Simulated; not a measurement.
# Bi, a composed functional: a self-consistent calculation at fixed positions

Program: an electronic-structure code (development build), plane waves with its own PAW datasets. The cell is a known structure type with other elements put in, then strained and with its atoms displaced. It was generated, and needn't be a real material.

## Input

Lengths are in Å, energies in eV and positions fractional. Keys for the starting density, mixing and convergence are left out.

```yaml
crystal:
  lattice:
    - [-2.114602, 2.166851, 1.707381]
    - [2.131134, -2.205545, 1.774324]
    - [2.095867, 2.186811, -1.754284]
  atoms:
    - { symbol: Bi, position: [0.008761, 0.954508, 0.940779] }
kpoints:
  mp_grid: { grid: [7, 7, 6], shift: [0.0, 0.5, 0.0] }
magnetization:
  spin_polarized: false
scf:
  occupations: { method: fermi_dirac }
  lower_state_search: "off"
hamiltonian:
  pseudopotentials: { kind: paw }
  xc: { exchange: r2scan, correlation: pbe }
basis:
  ecutwfc: 500
```

## Result

- Free energy: -12408.9431 eV per cell, -12408.9431 eV per atom (its zero depends on the PAW datasets)
- Energy extrapolated to zero smearing: -12408.9339 eV per cell
- Valence electrons: 15
- k-points at the start of the run: 148
- Spin: not polarised

Electrons near each atom are the smooth valence density's integral over a sphere (radii in Å: Bi 1.40). The spheres may overlap, only waves up to 11 Å⁻¹ are summed, and the values aren't ionic charges.

| Atom | Electrons |
|---|---|
| Bi 1 | 12.71 |

Long-wave Fourier components of the smooth valence density, as its integral over the cell times exp(-iG·r), in electrons:

| h k l | d, Å | Re | Im |
|---|---|---|---|
| 1 -1 0 | 3.045 | 7.52 | -2.67 |
| 0 0 1 | 3.019 | 7.36 | 2.87 |
| 0 1 -1 | 2.748 | 7.08 | -0.61 |
| 0 1 0 | 2.699 | 6.67 | 1.96 |
| 1 0 0 | 2.690 | 6.90 | -0.38 |
| 1 0 -1 | 2.675 | 6.24 | -2.84 |
| 1 -1 1 | 2.176 | 5.06 | 0.16 |
| 1 -1 -1 | 2.113 | 3.65 | -3.16 |
| 1 1 -1 | 1.740 | 3.28 | -0.47 |
| 1 -2 1 | 1.713 | 3.10 | -0.81 |
| 0 1 -2 | 1.698 | 2.80 | -1.38 |
| 1 -2 0 | 1.686 | 2.49 | -1.80 |
| 2 -1 0 | 1.679 | 2.80 | -1.17 |
| 1 0 1 | 1.676 | 2.87 | 0.94 |

This state isn't known to be the ground state.
